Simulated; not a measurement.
# DyCd3Ag2Cu2Sb2, r2SCAN: a self-consistent calculation at fixed positions

Program: an electronic-structure code (development build), plane waves with its own PAW datasets. The cell is a stack of two films. It was generated, and needn't be a real material.

## Input

Lengths are in Å, energies in eV and positions fractional. Keys for the starting density, mixing and convergence are left out.

```yaml
crystal:
  lattice:
    - [5.212715, -0.112635, -0.057143]
    - [2.703902, -4.597158, -0.092156]
    - [-0.137361, 0.176492, 12.68937]
  atoms:
    - { symbol: Dy, position: [0.009099, 0.362803, 0.061616] }
    - { symbol: Cd, position: [0.294446, 0.705882, 0.165116] }
    - { symbol: Cd, position: [0.965097, 0.412215, 0.411485] }
    - { symbol: Cd, position: [0.627, 0.047397, 0.270074] }
    - { symbol: Ag, position: [0.905581, 0.744409, 0.57888] }
    - { symbol: Ag, position: [0.213999, 0.089939, 0.839896] }
    - { symbol: Cu, position: [0.292522, 0.042921, 0.64627] }
    - { symbol: Cu, position: [0.587417, 0.429626, 0.897676] }
    - { symbol: Sb, position: [0.577817, 0.407594, 0.522969] }
    - { symbol: Sb, position: [0.952116, 0.692033, 0.766007] }
kpoints:
  mp_grid: { grid: [4, 4, 2], shift: [0.0, 0.5, 0.5] }
magnetization:
  spin_polarized: false
scf:
  occupations: { method: fermi_dirac }
  lower_state_search: standard
hamiltonian:
  pseudopotentials: { kind: paw }
  xc: r2scan
basis:
  ecutwfc: 500
```

## Result

- Free energy: -76881.3323 eV per cell, -7688.1332 eV per atom (its zero depends on the PAW datasets)
- Energy extrapolated to zero smearing: -76881.0878 eV per cell
- Valence electrons: 186
- k-points at the start of the run: 16
- Spin: not polarised

Electrons near each atom are the smooth valence density's integral over a sphere (radii in Å: Dy 1.40, Cd 1.40, Ag 1.40, Cu 1.40, Sb 1.40). The spheres may overlap, only waves up to 11 Å⁻¹ are summed, and the values aren't ionic charges.

| Atom | Electrons |
|---|---|
| Dy 1 | 17.70 |
| Cd 2 | 18.67 |
| Cd 3 | 18.77 |
| Cd 4 | 18.55 |
| Ag 5 | 18.19 |
| Ag 6 | 18.01 |
| Cu 7 | 18.11 |
| Cu 8 | 18.08 |
| Sb 9 | 13.05 |
| Sb 10 | 13.04 |

Long-wave Fourier components of the smooth valence density, as its integral over the cell times exp(-iG·r), in electrons:

| h k l | d, Å | Re | Im |
|---|---|---|---|
| 0 0 1 | 12.684 | -6.85 | 13.3 |
| 0 0 2 | 6.342 | -3.63 | -7.31 |
| 1 1 0 | 4.602 | -15.7 | -16.3 |
| 0 1 0 | 4.536 | -13.1 | -9.44 |
| 1 0 0 | 4.436 | 14.1 | -6.38 |
| 1 1 -1 | 4.372 | 7.00 | -6.96 |
| 0 1 -1 | 4.309 | -4.67 | -17.4 |
| 1 1 1 | 4.282 | 34.7 | -21.4 |
| 0 1 1 | 4.235 | -9.31 | -0.23 |
| 0 0 3 | 4.228 | -22.9 | 17.3 |
| 1 0 -1 | 4.193 | -18.6 | -24.0 |
| 1 0 1 | 4.181 | 4.29 | -9.66 |
| 1 1 -2 | 3.783 | -0.35 | -20.7 |
| 0 1 -2 | 3.738 | -74.3 | -5.54 |

This state isn't known to be the ground state.
